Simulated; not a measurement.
# Y8C16, a composed functional: a self-consistent calculation at fixed positions

Program: an electronic-structure code (development build), plane waves with its own PAW datasets. The cell is disordered. It was generated, and needn't be a real material.

## Input

Lengths are in Å, energies in eV and positions fractional. Keys for the starting density, mixing and convergence are left out.

```yaml
crystal:
  lattice:
    - [7.311362, -0.878353, 0.159925]
    - [-0.937329, 7.089599, 0.344319]
    - [0.060691, -0.407825, 6.602288]
  atoms:
    - { symbol: "Y", position: [0.936679, 0.53345, 0.814127] }
    - { symbol: "Y", position: [0.906867, 0.171585, 0.531705] }
    - { symbol: "Y", position: [0.096569, 0.382315, 0.170336] }
    - { symbol: "Y", position: [0.695068, 0.745492, 0.580456] }
    - { symbol: "Y", position: [0.385674, 0.168056, 0.292169] }
    - { symbol: "Y", position: [0.192546, 0.724366, 0.455671] }
    - { symbol: "Y", position: [0.244879, 0.072179, 0.74413] }
    - { symbol: "Y", position: [0.340286, 0.758466, 0.998105] }
    - { symbol: C, position: [0.717939, 0.940327, 0.227996] }
    - { symbol: C, position: [0.917332, 0.058489, 0.11127] }
    - { symbol: C, position: [0.592682, 0.228627, 0.83504] }
    - { symbol: C, position: [0.452534, 0.459909, 0.973474] }
    - { symbol: C, position: [0.12565, 0.979015, 0.094033] }
    - { symbol: C, position: [0.410954, 0.534906, 0.716883] }
    - { symbol: C, position: [0.21007, 0.387716, 0.821918] }
    - { symbol: C, position: [0.629289, 0.040533, 0.01001] }
    - { symbol: C, position: [0.749646, 0.211614, 0.195517] }
    - { symbol: C, position: [0.60951, 0.466563, 0.177357] }
    - { symbol: C, position: [0.57672, 0.037746, 0.508452] }
    - { symbol: C, position: [0.67458, 0.77407, 0.016666] }
    - { symbol: C, position: [0.495689, 0.870493, 0.314955] }
    - { symbol: C, position: [0.971871, 0.18036, 0.883116] }
    - { symbol: C, position: [0.920539, 0.845, 0.971979] }
    - { symbol: C, position: [0.547528, 0.979798, 0.762167] }
kpoints:
  mp_grid: { grid: [3, 3, 3], shift: [0.5, 0.5, 0.5] }
magnetization:
  spin_polarized: false
scf:
  occupations: { method: gaussian, width: 0.1731 }
  lower_state_search: "off"
hamiltonian:
  pseudopotentials: { kind: paw }
  xc: { exchange: { b88: 0.64, rpbe: 0.36 }, correlation: vwn5 }
basis:
  ecutwfc: 420
```

## Result

- Free energy: -35304.5469 eV per cell, -1471.0228 eV per atom (its zero depends on the PAW datasets)
- Energy extrapolated to zero smearing: -35304.4546 eV per cell
- Valence electrons: 152
- k-points at the start of the run: 14
- Spin: not polarised

Electrons near each atom are the smooth valence density's integral over a sphere (radii in Å: Y 1.40, C 1.06). The spheres may overlap, only waves up to 11 Å⁻¹ are summed, and the values aren't ionic charges.

| Atom | Electrons |
|---|---|
| Y 1 | 9.10 |
| Y 2 | 9.10 |
| Y 3 | 9.30 |
| Y 4 | 8.97 |
| Y 5 | 9.09 |
| Y 6 | 9.08 |
| Y 7 | 9.19 |
| Y 8 | 9.22 |
| C 9 | 3.97 |
| C 10 | 3.99 |
| C 11 | 3.45 |
| C 12 | 3.53 |
| C 13 | 3.72 |
| C 14 | 3.63 |
| C 15 | 3.73 |
| C 16 | 3.76 |
| C 17 | 3.59 |
| C 18 | 3.35 |
| C 19 | 3.82 |
| C 20 | 3.57 |
| C 21 | 3.90 |
| C 22 | 3.71 |
| C 23 | 3.69 |
| C 24 | 3.86 |

Long-wave Fourier components of the smooth valence density, as its integral over the cell times exp(-iG·r), in electrons:

| h k l | d, Å | Re | Im |
|---|---|---|---|
| 1 0 0 | 7.133 | -1.79 | -5.00 |
| 0 1 0 | 6.938 | 15.5 | -2.18 |
| 0 0 1 | 6.610 | 12.3 | 3.47 |
| 1 -1 0 | 5.729 | -8.30 | 16.0 |
| 1 0 1 | 4.937 | 0.58 | 0.64 |
| 0 1 -1 | 4.798 | -0.63 | 3.09 |
| 0 1 1 | 4.774 | -10.4 | -7.45 |
| 1 0 -1 | 4.764 | 1.96 | -7.35 |
| 1 1 0 | 4.454 | -8.35 | -3.95 |
| 1 -1 1 | 4.402 | 8.14 | 5.07 |
| 1 -1 -1 | 4.261 | -1.50 | -1.95 |
| 1 1 1 | 3.727 | 8.68 | -3.87 |
| 1 1 -1 | 3.662 | -3.06 | 4.56 |
| 2 0 0 | 3.567 | -0.48 | -1.60 |

This state isn't known to be the ground state.
